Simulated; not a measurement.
# LuB2Ru3, a composed functional: a self-consistent calculation at fixed positions

Program: an electronic-structure code (development build), plane waves with its own PAW datasets. The cell is a known structure type with other elements put in, then strained and with its atoms displaced. It was generated, and needn't be a real material.

## Input

Lengths are in Å, energies in eV and positions fractional. Keys for the starting density, mixing and convergence are left out.

```yaml
crystal:
  lattice:
    - [5.362858, -0.039186, 0.03231]
    - [-2.715365, 4.487577, -0.007853]
    - [0.019774, 0.005867, 3.193544]
  atoms:
    - { symbol: Lu, position: [0.995352, 0.006283, 0.999996] }
    - { symbol: B, position: [0.341074, 0.676356, 0.00407] }
    - { symbol: B, position: [0.672118, 0.33481, 0.994091] }
    - { symbol: Ru, position: [0.505842, 0.999059, 0.493621] }
    - { symbol: Ru, position: [0.495929, 0.492469, 0.506015] }
    - { symbol: Ru, position: [0.003808, 0.501626, 0.502923] }
kpoints:
  mp_grid: { grid: [2, 2, 3], shift: [0, 0, 0] }
magnetization:
  spin_polarized: false
scf:
  occupations: { method: gaussian, width: 0.1132 }
hamiltonian:
  pseudopotentials: { kind: paw }
  xc: { exchange: pbe, correlation: pbe, exx: { coeff: 0.36 } }
basis:
  ecutwfc: 420
```

## Result

The hybrid ran on the mesh above. Its free energy and density were then corrected to a 4×4×6 mesh, by adding the change that a PBE run showed between the two meshes.

- Free energy: -32685.5193 eV per cell, -5447.5865 eV per atom (its zero depends on the PAW datasets)
- Valence electrons: 79
- k-points at the start of the run: 8
- Spin: not polarised

Electrons near each atom are the smooth valence density's integral over a sphere (radii in Å: Lu 1.40, B 1.15, Ru 1.40). The spheres may overlap, only waves up to 11 Å⁻¹ are summed, and the values aren't ionic charges.

| Atom | Electrons |
|---|---|
| Lu 1 | 22.88 |
| B 2 | 3.11 |
| B 3 | 3.10 |
| Ru 4 | 15.74 |
| Ru 5 | 15.62 |
| Ru 6 | 15.64 |

Long-wave Fourier components of the smooth valence density, as its integral over the cell times exp(-iG·r), in electrons:

| h k l | d, Å | Re | Im |
|---|---|---|---|
| 1 -1 0 | 4.628 | 5.82 | 1.90 |
| 1 0 0 | 4.568 | 5.87 | 0.53 |
| 0 1 0 | 4.468 | 6.00 | -1.14 |
| 0 0 1 | 3.193 | -9.80 | 0.19 |
| 2 -1 0 | 2.681 | 9.24 | 1.08 |
| 1 -1 1 | 2.639 | 23.2 | 1.31 |
| 1 0 1 | 2.633 | 23.1 | 0.79 |
| 1 -2 0 | 2.620 | 9.14 | 2.74 |
| 1 -1 -1 | 2.618 | 22.8 | 0.29 |
| 0 1 1 | 2.603 | 23.0 | -1.14 |
| 1 0 -1 | 2.602 | 22.9 | 0.44 |
| 0 1 -1 | 2.593 | 22.8 | 0.51 |
| 1 1 0 | 2.587 | 9.10 | 0.80 |
| 2 -2 0 | 2.314 | 35.0 | 0.84 |

This state isn't known to be the ground state.
